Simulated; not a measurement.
# Ce4Br2N6B2, PBE: a self-consistent calculation at fixed positions

Program: an electronic-structure code (development build), plane waves with its own PAW datasets. The cell is a known structure type with other elements put in, then strained and with its atoms displaced. It was generated, and needn't be a real material.

## Input

Lengths are in Å, energies in eV and positions fractional. Keys for the starting density, mixing and convergence are left out.

```yaml
crystal:
  lattice:
    - [6.862308, 4.799041, -0.005312]
    - [6.802895, -4.715847, 0.030288]
    - [-0.007377, 0.014724, -3.924238]
  atoms:
    - { symbol: Ce, position: [0.368113, 0.373786, 0.989039] }
    - { symbol: Ce, position: [0.636718, 0.643966, 0.991969] }
    - { symbol: Ce, position: [0.21894, 0.78135, 0.484102] }
    - { symbol: Ce, position: [0.794745, 0.215936, 0.473278] }
    - { symbol: Br, position: [0.111929, 0.133004, 0.010603] }
    - { symbol: Br, position: [0.866056, 0.884626, 0.011385] }
    - { symbol: "N", position: [0.343337, 0.668409, 0.010797] }
    - { symbol: "N", position: [0.649412, 0.341536, 0.001164] }
    - { symbol: "N", position: [0.49437, 0.148608, 0.500542] }
    - { symbol: "N", position: [0.506075, 0.845692, 0.490479] }
    - { symbol: "N", position: [0.156229, 0.499093, 0.5222] }
    - { symbol: "N", position: [0.849519, 0.508202, 0.510641] }
    - { symbol: B, position: [0.499813, 0.995563, 0.500949] }
    - { symbol: B, position: [0.999832, 0.497492, 0.482677] }
kpoints:
  mp_grid: { grid: [3, 3, 5], shift: [0.0, 0.5, 0.0] }
magnetization:
  spin_polarized: false
scf:
  occupations: { method: fermi_dirac }
  lower_state_search: "off"
hamiltonian:
  pseudopotentials: { kind: paw }
  xc: pbe
basis:
  ecutwfc: 420
```

## Result

- Free energy: -34502.6751 eV per cell, -2464.4768 eV per atom (its zero depends on the PAW datasets)
- Energy extrapolated to zero smearing: -34502.3200 eV per cell
- Valence electrons: 98
- k-points at the start of the run: 23
- Spin: not polarised

Electrons near each atom are the smooth valence density's integral over a sphere (radii in Å: Ce 1.40, Br 1.40, N 1.02, B 1.15). The spheres may overlap, only waves up to 11 Å⁻¹ are summed, and the values aren't ionic charges.

| Atom | Electrons |
|---|---|
| Ce 1 | 9.32 |
| Ce 2 | 9.27 |
| Ce 3 | 9.40 |
| Ce 4 | 9.31 |
| Br 5 | 6.10 |
| Br 6 | 6.10 |
| N 7 | 4.89 |
| N 8 | 4.84 |
| N 9 | 5.16 |
| N 10 | 5.25 |
| N 11 | 5.10 |
| N 12 | 5.22 |
| B 13 | 5.14 |
| B 14 | 4.80 |

Long-wave Fourier components of the smooth valence density, as its integral over the cell times exp(-iG·r), in electrons:

| h k l | d, Å | Re | Im |
|---|---|---|---|
| 1 0 0 | 7.854 | -9.63 | 0.40 |
| 0 1 0 | 7.763 | -9.54 | 0.78 |
| 1 1 0 | 6.832 | 10.1 | -0.51 |
| 1 -1 0 | 4.757 | -6.39 | 2.54 |
| 2 1 0 | 4.128 | 11.8 | -1.90 |
| 1 2 0 | 4.089 | 11.3 | -1.34 |
| 2 0 0 | 3.927 | -6.90 | 1.06 |
| 0 0 1 | 3.924 | -3.27 | -1.45 |
| 0 2 0 | 3.881 | -8.30 | -0.15 |
| 1 0 1 | 3.516 | -5.60 | 0.09 |
| 0 1 -1 | 3.514 | -5.62 | 1.68 |
| 1 0 -1 | 3.505 | -6.63 | 1.09 |
| 0 1 1 | 3.490 | -5.42 | -1.86 |
| 2 2 0 | 3.416 | -0.40 | 0.67 |

This state isn't known to be the ground state.
